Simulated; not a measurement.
# Ir4B4Cu4, PBEsol: a self-consistent calculation at fixed positions

Program: an electronic-structure code (development build), plane waves with its own PAW datasets. The cell is strained, with displaced atoms. It was generated, and needn't be a real material.

## Input

Lengths are in Å, energies in eV and positions fractional. Keys for the starting density, mixing and convergence are left out.

```yaml
crystal:
  lattice:
    - [-0.003326, 4.364372, 3.230481]
    - [0.004029, -4.364098, 3.230113]
    - [4.967949, -0.004335, -3.229758]
  atoms:
    - { symbol: Ir, position: [0.656488, 0.630155, 0.287304] }
    - { symbol: Ir, position: [0.32243, 0.376864, 0.725268] }
    - { symbol: Ir, position: [0.121176, 0.562408, 0.212233] }
    - { symbol: Ir, position: [0.370857, 0.876686, 0.763946] }
    - { symbol: B, position: [0.664178, 0.322413, 0.954748] }
    - { symbol: B, position: [0.330754, 0.702302, 0.999446] }
    - { symbol: B, position: [0.498852, 0.597518, 0.552583] }
    - { symbol: B, position: [0.03716, 0.922862, 0.444455] }
    - { symbol: Cu, position: [0.903431, 0.548324, 0.741804] }
    - { symbol: Cu, position: [0.823344, 0.146148, 0.260792] }
    - { symbol: Cu, position: [0.882459, 0.070459, 0.750991] }
    - { symbol: Cu, position: [0.272838, 0.095085, 0.223524] }
kpoints:
  mp_grid: { grid: [4, 4, 4], shift: [0.5, 0.5, 0.0] }
magnetization:
  spin_polarized: false
scf:
  occupations: { method: fermi_dirac }
  lower_state_search: "off"
hamiltonian:
  pseudopotentials: { kind: paw }
  xc: pbesol
basis:
  ecutwfc: 420
```

## Result

- Free energy: -74162.4919 eV per cell, -6180.2077 eV per atom (its zero depends on the PAW datasets)
- Energy extrapolated to zero smearing: -74162.4469 eV per cell
- Valence electrons: 156
- k-points at the start of the run: 32
- Spin: not polarised

Electrons near each atom are the smooth valence density's integral over a sphere (radii in Å: Ir 1.40, B 1.15, Cu 1.40). The spheres may overlap, only waves up to 11 Å⁻¹ are summed, and the values aren't ionic charges.

| Atom | Electrons |
|---|---|
| Ir 1 | 16.57 |
| Ir 2 | 16.65 |
| Ir 3 | 16.38 |
| Ir 4 | 16.56 |
| B 5 | 3.26 |
| B 6 | 3.65 |
| B 7 | 3.37 |
| B 8 | 3.41 |
| Cu 9 | 18.86 |
| Cu 10 | 18.75 |
| Cu 11 | 18.80 |
| Cu 12 | 18.59 |

Long-wave Fourier components of the smooth valence density, as its integral over the cell times exp(-iG·r), in electrons:

| h k l | d, Å | Re | Im |
|---|---|---|---|
| 0 0 1 | 4.968 | 0.20 | 1.38 |
| 0 1 0 | 4.604 | 0.32 | -7.68 |
| 1 0 -1 | 4.604 | 0.10 | -9.76 |
| 1 0 0 | 4.601 | 16.3 | -1.01 |
| 0 1 -1 | 4.600 | 8.01 | 3.56 |
| 1 -1 0 | 4.364 | -3.31 | 8.31 |
| 1 -1 -1 | 3.282 | -6.13 | 3.17 |
| 1 -1 1 | 3.276 | -12.9 | -6.64 |
| 1 1 -1 | 3.230 | 6.23 | 1.56 |
| 0 1 1 | 2.794 | -4.71 | -8.14 |
| 1 0 -2 | 2.794 | -4.97 | -0.20 |
| 1 0 1 | 2.792 | -2.45 | -1.17 |
| 0 1 -2 | 2.791 | -2.09 | 8.16 |
| 1 1 0 | 2.708 | 0.21 | -9.08 |

This state isn't known to be the ground state.
